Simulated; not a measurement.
# RbIO3, r2SCAN: a self-consistent calculation at fixed positions

Program: an electronic-structure code (development build), plane waves with its own PAW datasets. The cell is strained, with displaced atoms. It was generated, and needn't be a real material.

## Input

Lengths are in Å, energies in eV and positions fractional. Keys for the starting density, mixing and convergence are left out.

```yaml
crystal:
  lattice:
    - [4.521519, 0.002223, 0.003705]
    - [0.002223, 4.522622, -0.000341]
    - [0.003705, -0.000341, 4.539653]
  atoms:
    - { symbol: Rb, position: [0.981754, 0.994145, 0.979008] }
    - { symbol: I, position: [0.473306, 0.53223, 0.510789] }
    - { symbol: O, position: [0.494588, 0.542259, 0.972729] }
    - { symbol: O, position: [0.006167, 0.523008, 0.485529] }
    - { symbol: O, position: [0.502485, 0.015651, 0.505822] }
kpoints:
  mp_grid: { grid: [4, 4, 4], shift: [0.0, 0.0, 0.0] }
magnetization:
  spin_polarized: false
scf:
  occupations: { method: fermi_dirac }
  lower_state_search: "off"
hamiltonian:
  pseudopotentials: { kind: paw }
  xc: r2scan
basis:
  ecutwfc: 500
```

## Result

- Free energy: -12506.7608 eV per cell, -2501.3522 eV per atom (its zero depends on the PAW datasets)
- Energy extrapolated to zero smearing: -12506.7541 eV per cell
- Valence electrons: 44
- k-points at the start of the run: 36
- Spin: not polarised

Electrons near each atom are the smooth valence density's integral over a sphere (radii in Å: Rb 1.40, I 1.40, O 0.95). The spheres may overlap, only waves up to 11 Å⁻¹ are summed, and the values aren't ionic charges.

| Atom | Electrons |
|---|---|
| Rb 1 | 7.47 |
| I 2 | 14.76 |
| O 3 | 5.52 |
| O 4 | 5.52 |
| O 5 | 5.51 |

Long-wave Fourier components of the smooth valence density, as the integral over the cell of the density times exp(-iG·r), in electrons:

| h k l | d, Å | Re | Im |
|---|---|---|---|
| 0 0 1 | 4.540 | -12.0 | 2.29 |
| 0 1 0 | 4.523 | -11.4 | 4.43 |
| 1 0 0 | 4.521 | -11.8 | -1.72 |
| 1 0 1 | 3.206 | 10.1 | 0.69 |
| 0 1 -1 | 3.204 | 10.3 | -0.64 |
| 0 1 1 | 3.204 | 9.73 | -1.17 |
| 1 0 -1 | 3.201 | 9.92 | 3.67 |
| 1 1 0 | 3.199 | 10.0 | 0.65 |
| 1 -1 0 | 3.196 | 9.22 | 4.57 |
| 1 1 1 | 2.616 | 6.58 | 0.62 |
| 1 -1 1 | 2.615 | 6.51 | 0.89 |
| 1 1 -1 | 2.614 | 6.23 | -3.19 |
| 1 -1 -1 | 2.612 | 7.47 | -2.83 |
| 0 0 2 | 2.270 | 20.2 | 1.29 |

This state isn't known to be the ground state.
